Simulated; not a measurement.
# Ru4Se8, r2SCAN: a self-consistent calculation at fixed positions

Program: an electronic-structure code (development build), plane waves with its own PAW datasets. The cell is a slab in vacuum. It was generated, and needn't be a real material.

## Input

Lengths are in Å, energies in eV and positions fractional. Keys for the starting density, mixing and convergence are left out.

```yaml
crystal:
  lattice:
    - [5.851723, 0.0, 0.0]
    - [0.16049, 8.855048, 0.0]
    - [0.0, 0.0, 13.353441]
  atoms:
    - { symbol: Ru, position: [0.03134, 0.688579, 0.216624] }
    - { symbol: Ru, position: [0.014696, 0.185119, 0.191126] }
    - { symbol: Ru, position: [0.491624, 0.925235, 0.032109] }
    - { symbol: Ru, position: [0.462743, 0.451897, 0.035855] }
    - { symbol: Se, position: [0.357937, 0.175944, 0.113593] }
    - { symbol: Se, position: [0.642776, 0.540878, 0.1907] }
    - { symbol: Se, position: [0.132998, 0.564226, 0.038421] }
    - { symbol: Se, position: [0.849341, 0.92709, 0.109364] }
    - { symbol: Se, position: [0.568485, 0.20836, 0.256255] }
    - { symbol: Se, position: [0.353196, 0.810197, 0.183059] }
    - { symbol: Se, position: [0.942225, 0.30545, 0.035418] }
    - { symbol: Se, position: [0.121298, 0.432451, 0.270481] }
kpoints:
  mp_grid: { grid: [3, 2, 1], shift: [0.0, 0.5, 0.0] }
magnetization:
  spin_polarized: false
scf:
  occupations: { method: methfessel_paxton, width: 0.1978 }
  lower_state_search: "off"
hamiltonian:
  pseudopotentials: { kind: paw }
  xc: r2scan
basis:
  ecutwfc: 500
```

## Result

- Free energy: -67379.9624 eV per cell, -5614.9969 eV per atom (its zero depends on the PAW datasets)
- Energy extrapolated to zero smearing: -67379.9520 eV per cell
- Valence electrons: 192
- k-points at the start of the run: 3
- Spin: not polarised

Electrons near each atom are the smooth valence density's integral over a sphere (radii in Å: Ru 1.40, Se 1.40). The spheres may overlap, only waves up to 11 Å⁻¹ are summed, and the values aren't ionic charges.

| Atom | Electrons |
|---|---|
| Ru 1 | 15.13 |
| Ru 2 | 15.20 |
| Ru 3 | 15.02 |
| Ru 4 | 15.16 |
| Se 5 | 15.33 |
| Se 6 | 14.87 |
| Se 7 | 15.25 |
| Se 8 | 15.05 |
| Se 9 | 14.99 |
| Se 10 | 15.18 |
| Se 11 | 15.01 |
| Se 12 | 14.96 |

Long-wave Fourier components of the smooth valence density, as its integral over the cell times exp(-iG·r), in electrons:

| h k l | d, Å | Re | Im |
|---|---|---|---|
| 0 0 1 | 13.353 | 103 | -124 |
| 0 1 0 | 8.855 | -18.4 | -15.7 |
| 0 1 1 | 7.380 | -13.6 | 5.71 |
| 0 1 -1 | 7.380 | 5.28 | -14.3 |
| 0 0 2 | 6.677 | -15.7 | -85.1 |
| 1 0 0 | 5.851 | 2.26 | -16.9 |
| 1 0 1 | 5.359 | -13.6 | -14.5 |
| 1 0 -1 | 5.359 | 5.59 | -3.14 |
| 0 1 2 | 5.331 | 5.71 | -8.84 |
| 0 1 -2 | 5.331 | 0.33 | 8.78 |
| 1 1 0 | 4.923 | -11.7 | 10.1 |
| 1 -1 0 | 4.841 | -19.3 | 12.8 |
| 1 1 1 | 4.619 | 2.30 | 5.26 |
| 1 1 -1 | 4.619 | -12.1 | -5.77 |

This state isn't known to be the ground state.
